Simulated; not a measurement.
# ScCu2S4Cs2, a composed functional: a self-consistent calculation at fixed positions

Program: an electronic-structure code (development build), plane waves with its own PAW datasets. The cell is a known structure type with other elements put in, at an estimated volume. It was generated, and needn't be a real material.

## Input

Lengths are in Å, energies in eV and positions fractional. Keys for the starting density, mixing and convergence are left out.

```yaml
crystal:
  lattice:
    - [0.0, 3.98427, 0.0]
    - [7.185738, -1.992135, 0.0]
    - [2.554633, 0.0, -7.038292]
  atoms:
    - { symbol: Sc, position: [0.0, 0.0, 0.0] }
    - { symbol: Cu, position: [0.31887, 0.63774, 0.9888] }
    - { symbol: Cu, position: [0.68113, 0.36226, 0.0112] }
    - { symbol: S, position: [0.4791, 0.9582, 0.7604] }
    - { symbol: S, position: [0.5209, 0.0418, 0.2396] }
    - { symbol: Cs, position: [0.13822, 0.27644, 0.4352] }
    - { symbol: Cs, position: [0.86178, 0.72356, 0.5648] }
    - { symbol: S, position: [0.2022, 0.4044, 0.8228] }
    - { symbol: S, position: [0.7978, 0.5956, 0.1772] }
kpoints:
  mp_grid: { grid: [3, 2, 2], shift: [0, 0, 0] }
magnetization:
  spin_polarized: false
scf:
  occupations: { method: methfessel_paxton, width: 0.013 }
hamiltonian:
  pseudopotentials: { kind: paw }
  xc: { exchange: pbe, correlation: pbe, exx: { coeff: 0.231 } }
total_charge: -2
basis:
  ecutwfc: 420
```

## Result

The hybrid ran on the mesh above. Its free energy and density were then corrected to a 5×3×3 mesh, by adding the change that a PBE run showed between the two meshes.

- Free energy: -30335.3769 eV per cell, -3370.5974 eV per atom (its zero depends on the PAW datasets)
- Valence electrons: 93
- k-points at the start of the run: 8
- Spin: not polarised

Electrons near each atom are the smooth valence density's integral over a sphere (radii in Å: Sc 1.40, Cu 1.40, S 1.32, Cs 1.40). The spheres may overlap, only waves up to 11 Å⁻¹ are summed, and the values aren't ionic charges.

| Atom | Electrons |
|---|---|
| Sc 1 | 9.47 |
| Cu 2 | 18.74 |
| Cu 3 | 18.74 |
| S 4 | 5.47 |
| S 5 | 5.47 |
| Cs 6 | 6.82 |
| Cs 7 | 6.82 |
| S 8 | 5.55 |
| S 9 | 5.55 |

Long-wave Fourier components of the smooth valence density, as its integral over the cell times exp(-iG·r), in electrons:

| h k l | d, Å | Re | Im |
|---|---|---|---|
| 0 0 1 | 7.038 | 37.8 | 0.00 |
| 0 1 0 | 6.755 | -14.4 | 0.00 |
| 0 1 1 | 6.003 | -19.2 | 0.00 |
| 0 1 -1 | 4.209 | -10.7 | 0.00 |
| 1 0 0 | 3.821 | -5.44 | 0.00 |
| 1 -1 0 | 3.821 | -5.44 | 0.00 |
| 0 1 2 | 3.677 | -11.6 | 0.00 |
| 0 2 1 | 3.554 | 4.62 | 0.00 |
| 0 0 2 | 3.519 | 32.2 | 0.00 |
| 1 0 1 | 3.503 | -3.81 | 0.00 |
| 1 -1 -1 | 3.503 | -3.81 | 0.00 |
| 0 2 0 | 3.377 | 3.06 | 0.00 |
| 1 0 -1 | 3.230 | -15.5 | 0.00 |
| 1 -1 1 | 3.230 | -15.5 | 0.00 |

This state isn't known to be the ground state.
